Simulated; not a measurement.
# Rh2Si2, PBE: a self-consistent calculation at fixed positions

Program: an electronic-structure code (development build), plane waves with its own PAW datasets. The cell is a crystal's, with a point defect. It was generated, and needn't be a real material.

## Input

Lengths are in Å, energies in eV and positions fractional. Keys for the starting density, mixing and convergence are left out.

```yaml
crystal:
  lattice:
    - [0.095246, 4.071277, -0.029575]
    - [3.970869, 0.095246, -0.027386]
    - [2.066806, 2.119708, -4.915004]
  atoms:
    - { symbol: Rh, position: [0.776673, 0.221641, 0.476801] }
    - { symbol: Rh, position: [0.259369, 0.79308, 0.492054] }
    - { symbol: Si, position: [0.471855, 0.427885, 0.176902] }
    - { symbol: Si, position: [0.652813, 0.548918, 0.760184] }
kpoints:
  mp_grid: { grid: [5, 5, 4], shift: [0.0, 0.0, 0.0] }
magnetization:
  spin_polarized: false
scf:
  occupations: { method: fermi_dirac }
  lower_state_search: "off"
hamiltonian:
  pseudopotentials: { kind: paw }
  xc: pbe
basis:
  ecutwfc: 420
```

## Result

- Free energy: -14077.6423 eV per cell, -3519.4106 eV per atom (its zero depends on the PAW datasets)
- Energy extrapolated to zero smearing: -14077.6153 eV per cell
- Valence electrons: 42
- k-points at the start of the run: 51
- Spin: not polarised

Electrons near each atom are the smooth valence density's integral over a sphere (radii in Å: Rh 1.40, Si 1.40). The spheres may overlap, only waves up to 11 Å⁻¹ are summed, and the values aren't ionic charges.

| Atom | Electrons |
|---|---|
| Rh 1 | 16.39 |
| Rh 2 | 16.35 |
| Si 3 | 3.65 |
| Si 4 | 3.84 |

Long-wave Fourier components of the smooth valence density, as its integral over the cell times exp(-iG·r), in electrons:

| h k l | d, Å | Re | Im |
|---|---|---|---|
| 0 0 1 | 4.886 | -26.8 | -2.49 |
| 1 0 1 | 3.774 | -2.65 | 0.48 |
| 1 0 0 | 3.736 | -1.29 | 0.94 |
| 0 1 1 | 3.693 | -8.55 | -0.89 |
| 0 1 0 | 3.659 | 2.44 | -0.47 |
| 1 1 1 | 2.909 | -18.4 | 1.01 |
| 1 -1 0 | 2.775 | -17.6 | 0.45 |
| 1 0 2 | 2.560 | -0.18 | -0.10 |
| 0 1 2 | 2.534 | 6.22 | 1.13 |
| 1 0 -1 | 2.525 | -1.46 | 0.17 |
| 1 1 2 | 2.522 | 17.4 | 0.65 |
| 0 1 -1 | 2.501 | -2.91 | 0.46 |
| 1 1 0 | 2.478 | 17.8 | -2.96 |
| 0 0 2 | 2.443 | 16.3 | 3.07 |

This state isn't known to be the ground state.
